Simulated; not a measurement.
# Ni2F4, PBE: a self-consistent calculation at fixed positions

Program: an electronic-structure code (development build), plane waves with its own PAW datasets. The cell is a slab in vacuum. It was generated, and needn't be a real material.

## Input

Lengths are in Å, energies in eV and positions fractional. Keys for the starting density, mixing and convergence are left out.

```yaml
crystal:
  lattice:
    - [5.044992, 0.0, 0.0]
    - [0.051222, -3.109835, 0.0]
    - [0.0, 0.0, 13.43838]
  atoms:
    - { symbol: Ni, position: [0.973242, 0.97385, 0.149973] }
    - { symbol: Ni, position: [0.524549, 0.436857, 0.295179] }
    - { symbol: F, position: [0.305554, 0.982252, 0.224165] }
    - { symbol: F, position: [0.219026, 0.528461, 0.062402] }
    - { symbol: F, position: [0.678921, 0.002557, 0.038513] }
    - { symbol: F, position: [0.790954, 0.504791, 0.200534] }
kpoints:
  mp_grid: { grid: [4, 6, 1], shift: [0.0, 0.5, 0.0] }
magnetization:
  spin_polarized: false
scf:
  occupations: { method: fermi_dirac }
  lower_state_search: "off"
hamiltonian:
  pseudopotentials: { kind: paw }
  xc: pbe
basis:
  ecutwfc: 420
```

## Result

- Free energy: -14905.4734 eV per cell, -2484.2456 eV per atom (its zero depends on the PAW datasets)
- Energy extrapolated to zero smearing: -14905.3074 eV per cell
- Valence electrons: 64
- k-points at the start of the run: 12
- Spin: not polarised

Electrons near each atom are the smooth valence density's integral over a sphere (radii in Å: Ni 1.38, F 0.96). The spheres may overlap, only waves up to 11 Å⁻¹ are summed, and the values aren't ionic charges.

| Atom | Electrons |
|---|---|
| Ni 1 | 17.52 |
| Ni 2 | 17.30 |
| F 3 | 6.66 |
| F 4 | 6.49 |
| F 5 | 6.47 |
| F 6 | 6.73 |

Long-wave Fourier components of the smooth valence density, as its integral over the cell times exp(-iG·r), in electrons:

| h k l | d, Å | Re | Im |
|---|---|---|---|
| 0 0 1 | 13.438 | 22.0 | -48.8 |
| 0 0 2 | 6.719 | -20.2 | -20.7 |
| 1 0 0 | 5.044 | -2.32 | 4.76 |
| 1 0 1 | 4.723 | 15.3 | 4.87 |
| 1 0 -1 | 4.723 | 8.60 | -1.78 |
| 0 0 3 | 4.479 | -3.74 | 4.85 |
| 1 0 2 | 4.034 | 8.25 | -23.2 |
| 1 0 -2 | 4.034 | 6.26 | 20.4 |
| 0 0 4 | 3.360 | 4.32 | -6.22 |
| 1 0 3 | 3.349 | -26.3 | -14.4 |
| 1 0 -3 | 3.349 | -24.4 | 12.9 |
| 0 1 0 | 3.110 | 0.84 | -1.38 |
| 0 1 1 | 3.030 | 8.64 | 5.55 |
| 0 1 -1 | 3.030 | 12.9 | 1.91 |

This state isn't known to be the ground state.
